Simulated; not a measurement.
# HoS2Na, PBE: a self-consistent calculation at fixed positions

Program: an electronic-structure code (development build), plane waves with its own PAW datasets. The cell matches entry 4030529 of the Crystallography Open Database, at 0.988 times its volume per atom.

## Input

Lengths are in Å, energies in eV and positions fractional. Keys for the starting density, mixing and convergence are left out.

```yaml
crystal:
  lattice:
    - [1.969474, 3.411228, 0.0]
    - [-1.969474, 3.411228, 0.0]
    - [0.0, -2.274149, 6.586531]
  atoms:
    - { symbol: Ho, position: [0.0, 0.0, 0.0] }
    - { symbol: S, position: [0.25749, 0.25749, 0.77247] }
    - { symbol: S, position: [0.74251, 0.74251, 0.22753] }
    - { symbol: Na, position: [0.5, 0.5, 0.5] }
kpoints:
  mp_grid: { grid: [5, 5, 3], shift: [0.5, 0.5, 0.0] }
magnetization:
  spin_polarized: false
scf:
  occupations: { method: fermi_dirac }
  lower_state_search: "off"
hamiltonian:
  pseudopotentials: { kind: paw }
  xc: pbe
basis:
  ecutwfc: 420
```

## Result

- Free energy: -14614.2093 eV per cell, -3653.5523 eV per atom (its zero depends on the PAW datasets)
- Energy extrapolated to zero smearing: -14613.8753 eV per cell
- Valence electrons: 42
- k-points at the start of the run: 24
- Spin: not polarised

Electrons near each atom are the smooth valence density's integral over a sphere (radii in Å: Ho 1.40, S 1.32, Na 1.40). The spheres may overlap, only waves up to 11 Å⁻¹ are summed, and the values aren't ionic charges.

| Atom | Electrons |
|---|---|
| Ho 1 | 18.95 |
| S 2 | 5.38 |
| S 3 | 5.38 |
| Na 4 | 8.27 |

Long-wave Fourier components of the smooth valence density, as its integral over the cell times exp(-iG·r), in electrons:

| h k l | d, Å | Re | Im |
|---|---|---|---|
| 0 0 1 | 6.587 | 11.9 | 0.00 |
| 0 1 0 | 3.361 | 7.26 | 0.00 |
| 1 1 -1 | 3.361 | 7.26 | 0.00 |
| 1 0 0 | 3.361 | 7.26 | 0.00 |
| 0 0 2 | 3.293 | 15.3 | 0.00 |
| 0 1 -1 | 3.224 | 15.0 | 0.00 |
| 1 1 0 | 3.224 | 15.0 | 0.00 |
| 1 0 -1 | 3.224 | 15.0 | 0.00 |
| 0 1 1 | 2.807 | 24.0 | 0.00 |
| 1 1 -2 | 2.807 | 24.0 | 0.00 |
| 1 0 1 | 2.807 | 24.0 | 0.00 |
| 1 1 1 | 2.582 | 4.93 | 0.00 |
| 0 1 -2 | 2.582 | 4.93 | 0.00 |
| 1 0 -2 | 2.582 | 4.93 | 0.00 |

This state isn't known to be the ground state.
